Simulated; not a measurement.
# Ba2Zr2F12, a composed functional: a self-consistent calculation at fixed positions

Program: an electronic-structure code (development build), plane waves with its own PAW datasets. The cell is a known structure type with other elements put in, at an estimated volume, with no exact symmetry. It was generated, and needn't be a real material.

## Input

Lengths are in Å, energies in eV and positions fractional. Keys for the starting density, mixing and convergence are left out.

```yaml
crystal:
  lattice:
    - [3.92138488, 5.80755284, -0.01208318]
    - [3.95031046, -5.82711551, 0.04135594]
    - [-0.02100358, 0.02593137, -5.62225235]
  atoms:
    - { symbol: Ba, position: [0.2458, 0.745645, 0.582834] }
    - { symbol: Ba, position: [0.742814, 0.244411, 0.435905] }
    - { symbol: Zr, position: [0.253101, 0.230119, 0.004042] }
    - { symbol: Zr, position: [0.725931, 0.768371, 0.989886] }
    - { symbol: F, position: [0.413324, 0.58224, 0.853519] }
    - { symbol: F, position: [0.015608, 0.903663, 0.863983] }
    - { symbol: F, position: [0.561614, 0.44074, 0.147099] }
    - { symbol: F, position: [0.944492, 0.077418, 0.157814] }
    - { symbol: F, position: [0.706851, 0.963006, 0.721545] }
    - { symbol: F, position: [0.812213, 0.589304, 0.758682] }
    - { symbol: F, position: [0.918976, 0.697419, 0.225995] }
    - { symbol: F, position: [0.550364, 0.811637, 0.209835] }
    - { symbol: F, position: [0.335728, 0.080465, 0.231561] }
    - { symbol: F, position: [0.188926, 0.446345, 0.226976] }
    - { symbol: F, position: [0.071432, 0.336317, 0.707174] }
    - { symbol: F, position: [0.406723, 0.192058, 0.753401] }
kpoints:
  mp_grid: { grid: [3, 3, 3], shift: [0.5, 0.5, 0.0] }
magnetization:
  spin_polarized: false
scf:
  occupations: { method: gaussian, width: 0.0402 }
  lower_state_search: "off"
hamiltonian:
  pseudopotentials: { kind: paw }
  xc: { exchange: pbe, correlation: none }
basis:
  ecutwfc: 420
```

## Result

- Free energy: -29614.5545 eV per cell, -1850.9097 eV per atom (its zero depends on the PAW datasets)
- Energy extrapolated to zero smearing: -29614.5545 eV per cell
- Valence electrons: 128
- k-points at the start of the run: 14
- Spin: not polarised

Electrons near each atom are the smooth valence density's integral over a sphere (radii in Å: Ba 1.40, Zr 1.40, F 0.96). The spheres may overlap, only waves up to 11 Å⁻¹ are summed, and the values aren't ionic charges.

| Atom | Electrons |
|---|---|
| Ba 1 | 7.29 |
| Ba 2 | 7.31 |
| Zr 3 | 10.37 |
| Zr 4 | 10.50 |
| F 5 | 6.74 |
| F 6 | 6.78 |
| F 7 | 6.72 |
| F 8 | 6.74 |
| F 9 | 6.73 |
| F 10 | 6.73 |
| F 11 | 6.70 |
| F 12 | 6.80 |
| F 13 | 6.77 |
| F 14 | 6.70 |
| F 15 | 6.68 |
| F 16 | 6.79 |

Long-wave Fourier components of the smooth valence density, as its integral over the cell times exp(-iG·r), in electrons:

| h k l | d, Å | Re | Im |
|---|---|---|---|
| 0 1 0 | 6.534 | 1.16 | 1.81 |
| 1 0 0 | 6.505 | -0.76 | 0.10 |
| 1 -1 0 | 5.817 | 23.6 | 3.28 |
| 0 0 1 | 5.622 | 23.8 | 0.54 |
| 0 1 -1 | 4.286 | 3.26 | 5.11 |
| 1 0 -1 | 4.255 | -1.54 | -3.22 |
| 1 0 1 | 4.251 | -3.50 | 1.68 |
| 0 1 1 | 4.238 | -1.32 | 3.93 |
| 1 -1 1 | 4.061 | 33.1 | -0.87 |
| 1 -1 -1 | 4.024 | 35.0 | -0.97 |
| 1 1 0 | 3.936 | -16.8 | 4.87 |
| 1 -2 0 | 3.486 | 3.41 | -1.89 |
| 2 -1 0 | 3.472 | 1.22 | 2.13 |
| 0 2 0 | 3.267 | -8.19 | -3.08 |

This state isn't known to be the ground state.
